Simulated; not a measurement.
# B2Co2Pr, r2SCAN: a self-consistent calculation at fixed positions

Program: an electronic-structure code (development build), plane waves with its own PAW datasets. The cell is a known structure type with other elements put in, at an estimated volume. It was generated, and needn't be a real material.

## Input

Lengths are in Å, energies in eV and positions fractional. Keys for the starting density, mixing and convergence are left out.

```yaml
crystal:
  lattice:
    - [0.0, 3.656533, 0.0]
    - [3.656533, 0.0, 0.0]
    - [1.828267, 1.828267, -4.940939]
  atoms:
    - { symbol: B, position: [0.375, 0.375, 0.25] }
    - { symbol: B, position: [0.625, 0.625, 0.75] }
    - { symbol: Co, position: [0.75, 0.25, 0.5] }
    - { symbol: Co, position: [0.25, 0.75, 0.5] }
    - { symbol: Pr, position: [0.0, 0.0, 0.0] }
kpoints:
  mp_grid: { grid: [5, 5, 4], shift: [0.0, 0.0, 0.5] }
magnetization:
  spin_polarized: false
scf:
  occupations: { method: fermi_dirac }
  lower_state_search: standard
hamiltonian:
  pseudopotentials: { kind: paw }
  xc: r2scan
basis:
  ecutwfc: 500
```

## Result

- Free energy: -17524.7999 eV per cell, -3504.9600 eV per atom (its zero depends on the PAW datasets)
- Energy extrapolated to zero smearing: -17524.6542 eV per cell
- Valence electrons: 53
- k-points at the start of the run: 30
- Spin: not polarised

Electrons near each atom are the smooth valence density's integral over a sphere (radii in Å: B 1.15, Co 1.39, Pr 1.40). The spheres may overlap, only waves up to 11 Å⁻¹ are summed, and the values aren't ionic charges.

| Atom | Electrons |
|---|---|
| B 1 | 2.66 |
| B 2 | 2.66 |
| Co 3 | 17.02 |
| Co 4 | 17.02 |
| Pr 5 | 10.48 |

Long-wave Fourier components of the smooth valence density, as its integral over the cell times exp(-iG·r), in electrons:

| h k l | d, Å | Re | Im |
|---|---|---|---|
| 0 0 1 | 4.941 | -21.0 | 0.00 |
| 0 1 0 | 3.429 | 4.29 | 0.00 |
| 0 1 1 | 3.429 | 4.29 | 0.00 |
| 1 0 0 | 3.429 | 4.29 | 0.00 |
| 1 0 1 | 3.429 | 4.29 | 0.00 |
| 1 -1 0 | 2.586 | -16.8 | 0.00 |
| 1 1 1 | 2.586 | -16.8 | 0.00 |
| 0 0 2 | 2.470 | 24.4 | 0.00 |
| 0 1 2 | 2.447 | 5.15 | 0.00 |
| 1 0 2 | 2.447 | 5.15 | 0.00 |
| 0 1 -1 | 2.447 | 5.15 | 0.00 |
| 1 0 -1 | 2.447 | 5.15 | 0.00 |
| 1 1 2 | 2.291 | 24.6 | 0.00 |
| 1 -1 1 | 2.291 | 24.6 | 0.00 |

This state isn't known to be the ground state.
